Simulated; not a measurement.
# As, r2SCAN50: a self-consistent calculation at fixed positions

Program: an electronic-structure code (development build), plane waves with its own PAW datasets. The system is an isolated atom, molecule or cluster in a periodic box.

## Input

Lengths are in Å, energies in eV and positions fractional. Keys for the starting density, mixing and convergence are left out.

```yaml
crystal:
  lattice:
    - [9.55251, 0.0, 0.0]
    - [0.0, 9.544335, 0.0]
    - [0.0, 0.0, 9.687582]
  atoms:
    - { symbol: As, position: [0.5, 0.5, 0.5], spin: 3.0 }
kpoints:
  mp_grid: { grid: [1, 1, 1], shift: [0, 0, 0] }
magnetization:
  spin_polarized: true
scf:
  occupations: { method: fermi_dirac }
hamiltonian:
  pseudopotentials: { kind: paw }
  xc: r2scan50
basis:
  ecutwfc: 500
```

## Result

- Free energy: -4860.3701 eV per cell, -4860.3701 eV per atom (its zero depends on the PAW datasets)
- Valence electrons: 15
- k-points at the start of the run: 1
- Spin: collinear
- Total spin moment of the cell: about 3.0 μB

Electrons near each atom are the smooth valence density's integral over a sphere (radii in Å: As 1.40). The spheres may overlap, only waves up to 11 Å⁻¹ are summed, and the values aren't ionic charges. The spin moments are the program's own, from other spheres that don't overlap.

| Atom | Electrons | Spin moment, μB |
|---|---|---|
| As 1 | 13.48 | 3.00 |

Long-wave Fourier components of the smooth valence density, as its integral over the cell times exp(-iG·r), in electrons:

| h k l | d, Å | Re | Im |
|---|---|---|---|
| 0 0 1 | 9.688 | -14.3 | 0.00 |
| 1 0 0 | 9.553 | -14.3 | 0.00 |
| 0 1 0 | 9.544 | -14.3 | 0.00 |
| 1 0 1 | 6.802 | 13.6 | 0.00 |
| 1 0 -1 | 6.802 | 13.6 | 0.00 |
| 0 1 1 | 6.799 | 13.6 | 0.00 |
| 0 1 -1 | 6.799 | 13.6 | 0.00 |
| 1 1 0 | 6.752 | 13.6 | 0.00 |
| 1 -1 0 | 6.752 | 13.6 | 0.00 |
| 1 1 1 | 5.539 | -13.0 | 0.00 |
| 1 1 -1 | 5.539 | -13.0 | 0.00 |
| 1 -1 1 | 5.539 | -13.0 | 0.00 |
| 1 -1 -1 | 5.539 | -13.0 | 0.00 |
| 0 0 2 | 4.844 | 12.5 | 0.00 |

This state isn't known to be the ground state.
